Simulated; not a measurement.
# Cu2CaS2, PBE0: a self-consistent calculation at fixed positions

Program: an electronic-structure code (development build), plane waves with its own PAW datasets. The cell is strained, with displaced atoms. It was generated, and needn't be a real material.

## Input

Lengths are in Å, energies in eV and positions fractional. Keys for the starting density, mixing and convergence are left out.

```yaml
crystal:
  lattice:
    - [2.04234, 3.418813, -0.042891]
    - [-1.895619, 3.334103, -0.015575]
    - [-0.045224, -0.055885, 6.568481]
  atoms:
    - { symbol: Cu, position: [0.386101, 0.334167, 0.368602], spin: 1.0 }
    - { symbol: Cu, position: [0.65617, 0.66789, 0.632533], spin: 1.0 }
    - { symbol: Ca, position: [0.007518, 0.953448, 0.977579] }
    - { symbol: S, position: [0.322159, 0.346397, 0.726756] }
    - { symbol: S, position: [0.674368, 0.651781, 0.266032] }
kpoints:
  mp_grid: { grid: [3, 3, 2], shift: [0, 0, 0] }
magnetization:
  spin_polarized: true
scf:
  occupations: { method: fermi_dirac, width: 0.0356 }
hamiltonian:
  pseudopotentials: { kind: paw }
  xc: pbe0
basis:
  ecutwfc: 420
```

## Result

The hybrid ran on the mesh above. Its free energy and density were then corrected to a 5×5×3 mesh, by adding the change that a PBE run showed between the two meshes.

- Free energy: -16877.1421 eV per cell, -3375.4284 eV per atom (its zero depends on the PAW datasets)
- Valence electrons: 60
- k-points at the start of the run: 10
- Spin: collinear, with every site's spin moment under 0.01 μB

Electrons near each atom are the smooth valence density's integral over a sphere (radii in Å: Cu 1.40, Ca 1.40, S 1.32). The spheres may overlap, only waves up to 11 Å⁻¹ are summed, and the values aren't ionic charges.

| Atom | Electrons |
|---|---|
| Cu 1 | 18.81 |
| Cu 2 | 18.77 |
| Ca 3 | 8.46 |
| S 4 | 5.57 |
| S 5 | 5.55 |

Long-wave Fourier components of the smooth valence density, as its integral over the cell times exp(-iG·r), in electrons:

| h k l | d, Å | Re | Im |
|---|---|---|---|
| 0 0 1 | 6.567 | -16.9 | 1.21 |
| 1 0 0 | 3.465 | -17.0 | 2.39 |
| 1 1 0 | 3.374 | -6.79 | 2.81 |
| 0 1 0 | 3.337 | -13.0 | 1.85 |
| 0 0 2 | 3.284 | -2.90 | 1.45 |
| 1 0 -1 | 3.090 | 30.3 | -4.85 |
| 1 0 1 | 3.039 | 7.60 | 1.12 |
| 1 1 -1 | 3.022 | -3.47 | 2.49 |
| 1 1 1 | 2.981 | 27.2 | -1.88 |
| 0 1 1 | 2.979 | 0.79 | 2.55 |
| 0 1 -1 | 2.972 | 30.0 | 0.84 |
| 1 0 -2 | 2.408 | -11.5 | 0.73 |
| 1 1 -2 | 2.373 | 30.2 | -3.54 |
| 1 0 2 | 2.360 | 25.6 | -1.81 |

This state isn't known to be the ground state.
